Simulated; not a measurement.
# Cu2O6V2, a composed functional: a self-consistent calculation at fixed positions

Program: an electronic-structure code (development build), plane waves with its own PAW datasets. The cell is strained, with displaced atoms. It was generated, and needn't be a real material.

## Input

Lengths are in Å, energies in eV and positions fractional. Keys for the starting density, mixing and convergence are left out.

```yaml
crystal:
  lattice:
    - [2.48912, 4.511241, 0.098075]
    - [-2.428956, 4.476505, 0.110415]
    - [-0.031721, -2.882117, 4.470712]
  atoms:
    - { symbol: Cu, position: [0.150867, 0.13728, 0.402452] }
    - { symbol: Cu, position: [0.848174, 0.856167, 0.599453] }
    - { symbol: O, position: [0.437602, 0.71196, 0.234111] }
    - { symbol: O, position: [0.060795, 0.432037, 0.222361] }
    - { symbol: O, position: [0.749761, 0.044642, 0.269706] }
    - { symbol: O, position: [0.538187, 0.290241, 0.768425] }
    - { symbol: O, position: [0.985566, 0.533351, 0.802451] }
    - { symbol: O, position: [0.310695, 0.978606, 0.777854] }
    - { symbol: V, position: [0.36118, 0.340661, 0.012644] }
    - { symbol: V, position: [0.646401, 0.612888, 0.944882] }
kpoints:
  mp_grid: { grid: [4, 5, 4], shift: [0.0, 0.5, 0.0] }
magnetization:
  spin_polarized: false
scf:
  occupations: { method: fermi_dirac, width: 0.1189 }
  lower_state_search: "off"
hamiltonian:
  pseudopotentials: { kind: paw }
  xc: { exchange: rpw86, correlation: pbe }
basis:
  ecutwfc: 420
```

## Result

- Free energy: -22614.9285 eV per cell, -2261.4929 eV per atom (its zero depends on the PAW datasets)
- Energy extrapolated to zero smearing: -22614.8424 eV per cell
- Valence electrons: 100
- k-points at the start of the run: 42
- Spin: not polarised

Electrons near each atom are the smooth valence density's integral over a sphere (radii in Å: Cu 1.40, O 0.95, V 1.40). The spheres may overlap, only waves up to 11 Å⁻¹ are summed, and the values aren't ionic charges.

| Atom | Electrons |
|---|---|
| Cu 1 | 18.99 |
| Cu 2 | 18.58 |
| O 3 | 5.73 |
| O 4 | 5.70 |
| O 5 | 5.62 |
| O 6 | 5.89 |
| O 7 | 5.82 |
| O 8 | 5.75 |
| V 9 | 14.44 |
| V 10 | 13.31 |

Long-wave Fourier components of the smooth valence density, as its integral over the cell times exp(-iG·r), in electrons:

| h k l | d, Å | Re | Im |
|---|---|---|---|
| 0 0 1 | 4.536 | -3.18 | 2.42 |
| 1 1 -1 | 4.204 | 14.7 | 2.64 |
| 1 0 0 | 4.156 | 4.83 | -1.46 |
| 0 1 0 | 4.123 | 5.70 | -3.19 |
| 1 1 0 | 3.833 | -16.1 | 0.11 |
| 1 0 -1 | 3.628 | -11.2 | 1.48 |
| 0 1 -1 | 3.583 | -17.7 | 0.09 |
| 0 1 1 | 2.702 | -36.5 | -3.64 |
| 1 0 1 | 2.701 | -33.4 | -4.20 |
| 1 1 -2 | 2.651 | -31.5 | 0.89 |
| 2 1 -1 | 2.573 | 32.3 | -0.51 |
| 1 2 -1 | 2.541 | 25.9 | 4.03 |
| 1 -1 0 | 2.459 | 30.2 | -0.91 |
| 1 1 1 | 2.379 | -9.98 | -3.18 |

This state isn't known to be the ground state.
